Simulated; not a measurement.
# Ge2BLi4, PBE: a self-consistent calculation at fixed positions

Program: an electronic-structure code (development build), plane waves with its own PAW datasets. The cell matches entry 2020535 of the Crystallography Open Database, at 1.041 times its volume per atom.

## Input

Lengths are in Å, energies in eV and positions fractional. Keys for the starting density, mixing and convergence are left out.

```yaml
crystal:
  lattice:
    - [4.519873, 0.0, 0.0]
    - [-2.259937, 3.914332, 0.0]
    - [-2.259937, 1.304777, 6.188131]
  atoms:
    - { symbol: Ge, position: [0.40695, 0.59305, 0.22085] }
    - { symbol: Ge, position: [0.26645, 0.73355, 0.79935] }
    - { symbol: B, position: [0.1244, 0.8756, 0.3732] }
    - { symbol: Li, position: [0.836, 0.164, 0.508] }
    - { symbol: Li, position: [0.7006, 0.2994, 0.1018] }
    - { symbol: Li, position: [0.9967, 0.0033, 0.9901] }
    - { symbol: Li, position: [0.541, 0.459, 0.623] }
kpoints:
  mp_grid: { grid: [5, 5, 3], shift: [0.5, 0.5, 0.0] }
magnetization:
  spin_polarized: false
scf:
  occupations: { method: fermi_dirac }
  lower_state_search: "off"
hamiltonian:
  pseudopotentials: { kind: paw }
  xc: pbe
basis:
  ecutwfc: 420
```

## Result

- Free energy: -9563.6007 eV per cell, -1366.2287 eV per atom (its zero depends on the PAW datasets)
- Energy extrapolated to zero smearing: -9563.5551 eV per cell
- Valence electrons: 43
- k-points at the start of the run: 24
- Spin: not polarised

Electrons near each atom are the smooth valence density's integral over a sphere (radii in Å: Ge 1.40, B 1.15, Li 1.40). The spheres may overlap, only waves up to 11 Å⁻¹ are summed, and the values aren't ionic charges.

| Atom | Electrons |
|---|---|
| Ge 1 | 12.81 |
| Ge 2 | 12.79 |
| B 3 | 2.19 |
| Li 4 | 2.60 |
| Li 5 | 2.71 |
| Li 6 | 2.74 |
| Li 7 | 2.72 |

Long-wave Fourier components of the smooth valence density, as its integral over the cell times exp(-iG·r), in electrons:

| h k l | d, Å | Re | Im |
|---|---|---|---|
| 0 0 1 | 6.188 | 4.64 | -1.55 |
| 1 0 0 | 3.830 | -8.41 | -13.8 |
| 1 -1 -1 | 3.830 | -8.42 | 13.9 |
| 0 1 0 | 3.830 | -8.41 | 13.8 |
| 1 0 -1 | 3.607 | -5.02 | -9.93 |
| 1 -1 0 | 3.607 | -5.00 | 9.92 |
| 0 1 1 | 3.607 | -5.02 | 9.93 |
| 0 0 2 | 3.094 | -13.0 | 0.03 |
| 0 1 -1 | 2.992 | 3.21 | -1.81 |
| 1 0 1 | 2.992 | 3.21 | 1.81 |
| 1 -1 -2 | 2.992 | 3.18 | -1.83 |
| 0 1 2 | 2.694 | 3.86 | -8.78 |
| 1 0 -2 | 2.694 | 3.86 | 8.78 |
| 1 -1 1 | 2.694 | 3.87 | -8.75 |

This state isn't known to be the ground state.
